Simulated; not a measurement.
# As12Zn4, PBE: a self-consistent calculation at fixed positions

Program: an electronic-structure code (development build), plane waves with its own PAW datasets. The cell is a known structure type with other elements put in, at an estimated volume. It was generated, and needn't be a real material.

## Input

Lengths are in Å, energies in eV and positions fractional. Keys for the starting density, mixing and convergence are left out.

```yaml
crystal:
  lattice:
    - [0.0, 5.778096, 0.0]
    - [8.612829, -2.889048, 0.0]
    - [0.0, 0.0, -5.787407]
  atoms:
    - { symbol: As, position: [0.119, 0.238, 0.0] }
    - { symbol: As, position: [0.381, 0.762, 0.5] }
    - { symbol: As, position: [0.881, 0.762, 0.0] }
    - { symbol: As, position: [0.619, 0.238, 0.5] }
    - { symbol: Zn, position: [0.367, 0.734, 0.0] }
    - { symbol: Zn, position: [0.133, 0.266, 0.5] }
    - { symbol: Zn, position: [0.633, 0.266, 0.0] }
    - { symbol: Zn, position: [0.867, 0.734, 0.5] }
    - { symbol: As, position: [0.5, 0.5, 0.75] }
    - { symbol: As, position: [0.0, 0.5, 0.25] }
    - { symbol: As, position: [0.5, 0.5, 0.25] }
    - { symbol: As, position: [0.0, 0.5, 0.75] }
    - { symbol: As, position: [0.19, 0.0, 0.69] }
    - { symbol: As, position: [0.31, 0.0, 0.19] }
    - { symbol: As, position: [0.81, 0.0, 0.31] }
    - { symbol: As, position: [0.69, 0.0, 0.81] }
kpoints:
  mp_grid: { grid: [4, 2, 3], shift: [0.5, 0.5, 0.0] }
magnetization:
  spin_polarized: false
scf:
  occupations: { method: methfessel_paxton, width: 0.0137 }
  lower_state_search: "off"
hamiltonian:
  pseudopotentials: { kind: paw }
  xc: pbe
basis:
  ecutwfc: 420
```

## Result

- Free energy: -71543.4394 eV per cell, -4471.4650 eV per atom (its zero depends on the PAW datasets)
- Energy extrapolated to zero smearing: -71543.4392 eV per cell
- Valence electrons: 228
- k-points at the start of the run: 8
- Spin: not polarised

Electrons near each atom are the smooth valence density's integral over a sphere (radii in Å: As 1.40, Zn 1.40). The spheres may overlap, only waves up to 11 Å⁻¹ are summed, and the values aren't ionic charges.

| Atom | Electrons |
|---|---|
| As 1 | 13.83 |
| As 2 | 13.83 |
| As 3 | 13.83 |
| As 4 | 13.83 |
| Zn 5 | 11.15 |
| Zn 6 | 11.15 |
| Zn 7 | 11.15 |
| Zn 8 | 11.15 |
| As 9 | 13.84 |
| As 10 | 13.84 |
| As 11 | 13.84 |
| As 12 | 13.84 |
| As 13 | 13.84 |
| As 14 | 13.84 |
| As 15 | 13.84 |
| As 16 | 13.84 |

Long-wave Fourier components of the smooth valence density, as its integral over the cell times exp(-iG·r), in electrons:

| h k l | d, Å | Re | Im |
|---|---|---|---|
| 0 1 0 | 8.613 | -0.31 | 0.00 |
| 0 2 0 | 4.306 | 10.1 | 0.00 |
| 1 0 1 | 3.978 | 2.17 | 0.00 |
| 1 0 -1 | 3.978 | 2.17 | 0.00 |
| 1 -1 1 | 3.978 | 2.18 | 0.00 |
| 1 -1 -1 | 3.978 | 2.18 | 0.00 |
| 1 1 1 | 3.331 | -3.77 | 0.00 |
| 1 1 -1 | 3.331 | -3.77 | 0.00 |
| 1 -2 1 | 3.331 | -3.75 | 0.00 |
| 1 -2 -1 | 3.331 | -3.75 | 0.00 |
| 0 0 2 | 2.894 | 4.51 | 0.00 |
| 2 -1 0 | 2.889 | 4.51 | 0.00 |
| 0 3 0 | 2.871 | 0.96 | 0.00 |
| 0 1 2 | 2.743 | 9.79 | 0.00 |

This state isn't known to be the ground state.
